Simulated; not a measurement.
# Ir6V2, PBEsol with spin-orbit coupling: a self-consistent calculation at fixed positions

Program: an electronic-structure code (development build), plane waves with its own PAW datasets. The cell is a known structure type with other elements put in, at an estimated volume. It was generated, and needn't be a real material.

## Input

Lengths are in Å, energies in eV and positions fractional. Keys for the starting density, mixing and convergence are left out.

```yaml
crystal:
  lattice:
    - [2.682173, 4.645659, 0.0]
    - [-2.682173, 4.645659, 0.0]
    - [0.0, 0.0, 4.28698]
  atoms:
    - { symbol: Ir, position: [0.833, 0.833, 0.25] }
    - { symbol: Ir, position: [0.167, 0.666, 0.75] }
    - { symbol: Ir, position: [0.334, 0.833, 0.25] }
    - { symbol: Ir, position: [0.167, 0.167, 0.75] }
    - { symbol: Ir, position: [0.833, 0.334, 0.25] }
    - { symbol: Ir, position: [0.666, 0.167, 0.75] }
    - { symbol: V, position: [0.3333, 0.3334, 0.25] }
    - { symbol: V, position: [0.6666, 0.6667, 0.75] }
kpoints:
  mp_grid: { grid: [4, 4, 4], shift: [0.0, 0.0, 0.0] }
magnetization:
  noncollinear: true
  spin_orbit: true
scf:
  occupations: { method: fermi_dirac, width: 0.0859 }
hamiltonian:
  pseudopotentials: { kind: paw_fr }
  xc: pbesol
basis:
  ecutwfc: 420
```

## Result

- Free energy: -76756.5321 eV per cell, -9594.5665 eV per atom (its zero depends on the PAW datasets)
- Energy extrapolated to zero smearing: -76756.4945 eV per cell
- Valence electrons: 128
- k-points at the start of the run: 21
- Spin: spinor wavefunctions, with every site's spin moment under 0.01 μB

Electrons near each atom are the smooth valence density's integral over a sphere (radii in Å: Ir 1.40, V 1.40). The spheres may overlap, only waves up to 11 Å⁻¹ are summed, and the values aren't ionic charges.

| Atom | Electrons |
|---|---|
| Ir 1 | 16.37 |
| Ir 2 | 16.37 |
| Ir 3 | 16.37 |
| Ir 4 | 16.37 |
| Ir 5 | 16.37 |
| Ir 6 | 16.37 |
| V 7 | 12.72 |
| V 8 | 12.72 |

Long-wave Fourier components of the smooth valence density, as its integral over the cell times exp(-iG·r), in electrons:

| h k l | d, Å | Re | Im |
|---|---|---|---|
| 0 1 0 | 4.646 | 2.58 | 0.00 |
| 1 0 0 | 4.646 | 2.58 | 0.00 |
| 1 1 0 | 4.646 | 2.59 | 0.00 |
| 0 1 1 | 3.151 | 3.12 | 0.00 |
| 0 1 -1 | 3.151 | -3.12 | 0.00 |
| 1 0 1 | 3.151 | 3.12 | 0.00 |
| 1 0 -1 | 3.151 | -3.12 | 0.00 |
| 1 1 1 | 3.151 | -3.12 | 0.00 |
| 1 1 -1 | 3.151 | 3.12 | 0.00 |
| 1 -1 0 | 2.682 | -2.32 | 0.01 |
| 1 2 0 | 2.682 | -2.32 | 0.00 |
| 2 1 0 | 2.682 | -2.32 | 0.00 |
| 0 2 0 | 2.323 | -28.3 | 0.00 |
| 2 0 0 | 2.323 | -28.3 | 0.00 |

This state isn't known to be the ground state.
